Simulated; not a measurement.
# LaSb, a composed functional: a self-consistent calculation at fixed positions

Program: an electronic-structure code (development build), plane waves with its own PAW datasets. The cell is a known structure type with other elements put in, at an estimated volume. It was generated, and needn't be a real material.

## Input

Lengths are in Å, energies in eV and positions fractional. Keys for the starting density, mixing and convergence are left out.

```yaml
crystal:
  lattice:
    - [0.0, 3.161051, 3.161051]
    - [3.161051, 0.0, 3.161051]
    - [3.161051, 3.161051, 0.0]
  atoms:
    - { symbol: La, position: [0.0, 0.0, 0.0] }
    - { symbol: Sb, position: [0.5, 0.5, 0.5] }
kpoints:
  mp_grid: { grid: [3, 3, 3], shift: [0, 0, 0] }
magnetization:
  spin_polarized: false
scf:
  occupations: { method: fermi_dirac }
hamiltonian:
  pseudopotentials: { kind: paw }
  xc: { preset: r2scan0, exx: 0.089 }
basis:
  ecutwfc: 500
```

## Result

The hybrid ran on the mesh above. Its free energy and density were then corrected to a 5×5×5 mesh, by adding the change that an r2SCAN run showed between the two meshes.

- Free energy: -12766.6781 eV per cell, -6383.3391 eV per atom (its zero depends on the PAW datasets)
- Valence electrons: 26
- k-points at the start of the run: 4
- Spin: not polarised

Electrons near each atom are the smooth valence density's integral over a sphere (radii in Å: La 1.40, Sb 1.40). The spheres may overlap, only waves up to 11 Å⁻¹ are summed, and the values aren't ionic charges.

| Atom | Electrons |
|---|---|
| La 1 | 8.20 |
| Sb 2 | 13.38 |

Long-wave Fourier components of the smooth valence density, as its integral over the cell times exp(-iG·r), in electrons:

| h k l | d, Å | Re | Im |
|---|---|---|---|
| 0 0 1 | 3.650 | -5.11 | 0.00 |
| 0 1 0 | 3.650 | -5.11 | 0.00 |
| 1 0 0 | 3.650 | -5.11 | 0.00 |
| 1 1 1 | 3.650 | -5.11 | 0.00 |
| 0 1 1 | 3.161 | 13.6 | 0.00 |
| 1 0 1 | 3.161 | 13.6 | 0.00 |
| 1 1 0 | 3.161 | 13.6 | 0.00 |
| 1 2 1 | 2.235 | 8.66 | 0.00 |
| 2 1 1 | 2.235 | 8.66 | 0.00 |
| 0 1 -1 | 2.235 | 8.66 | 0.00 |
| 1 0 -1 | 2.235 | 8.66 | 0.00 |
| 1 1 2 | 2.235 | 8.66 | 0.00 |
| 1 -1 0 | 2.235 | 8.66 | 0.00 |
| 0 1 2 | 1.906 | -4.25 | 0.00 |

This state isn't known to be the ground state.
